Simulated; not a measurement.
# Mg2Na2Sb2, r2SCAN: a self-consistent calculation at fixed positions

Program: an electronic-structure code (development build), plane waves with its own PAW datasets. The cell matches entry 9008323 of the Crystallography Open Database, at 0.993 times its volume per atom.

## Input

Lengths are in Å, energies in eV and positions fractional. Keys for the starting density, mixing and convergence are left out.

```yaml
crystal:
  lattice:
    - [4.641969, 0.0, 0.0]
    - [0.0, 4.641969, 0.0]
    - [0.0, 0.0, 7.621887]
  atoms:
    - { symbol: Mg, position: [0.0, 0.0, 0.0] }
    - { symbol: Mg, position: [0.5, 0.5, 0.0] }
    - { symbol: Na, position: [0.5, 0.0, 0.63839] }
    - { symbol: Na, position: [0.0, 0.5, 0.36161] }
    - { symbol: Sb, position: [0.5, 0.0, 0.22429] }
    - { symbol: Sb, position: [0.0, 0.5, 0.77571] }
kpoints:
  mp_grid: { grid: [4, 4, 3], shift: [0.5, 0.5, 0.0] }
magnetization:
  spin_polarized: false
scf:
  occupations: { method: fermi_dirac, width: 0.1348 }
  lower_state_search: "off"
hamiltonian:
  pseudopotentials: { kind: paw }
  xc: r2scan
basis:
  ecutwfc: 500
```

## Result

- Free energy: -19832.3139 eV per cell, -3305.3857 eV per atom (its zero depends on the PAW datasets)
- Energy extrapolated to zero smearing: -19832.3136 eV per cell
- Valence electrons: 68
- k-points at the start of the run: 6
- Spin: not polarised

Electrons near each atom are the smooth valence density's integral over a sphere (radii in Å: Mg 1.40, Na 1.40, Sb 1.40). The spheres may overlap, only waves up to 11 Å⁻¹ are summed, and the values aren't ionic charges.

| Atom | Electrons |
|---|---|
| Mg 1 | 8.91 |
| Mg 2 | 8.91 |
| Na 3 | 8.19 |
| Na 4 | 8.19 |
| Sb 5 | 13.24 |
| Sb 6 | 13.24 |

Long-wave Fourier components of the smooth valence density, as its integral over the cell times exp(-iG·r), in electrons:

| h k l | d, Å | Re | Im |
|---|---|---|---|
| 0 0 1 | 7.622 | 12.1 | 0.00 |
| 0 1 1 | 3.965 | 0.00 | -10.5 |
| 0 1 -1 | 3.965 | 0.00 | 10.5 |
| 1 0 1 | 3.965 | 0.00 | 10.5 |
| 1 0 -1 | 3.965 | 0.00 | -10.5 |
| 0 0 2 | 3.811 | -7.12 | 0.00 |
| 1 1 0 | 3.282 | -18.2 | 0.00 |
| 1 -1 0 | 3.282 | -18.2 | 0.00 |
| 1 1 1 | 3.015 | 19.9 | 0.00 |
| 1 1 -1 | 3.015 | 19.9 | 0.00 |
| 1 -1 1 | 3.015 | 19.9 | 0.00 |
| 1 -1 -1 | 3.015 | 19.9 | 0.00 |
| 0 1 2 | 2.946 | 0.00 | -18.6 |
| 0 1 -2 | 2.946 | 0.00 | 18.6 |

This state isn't known to be the ground state.
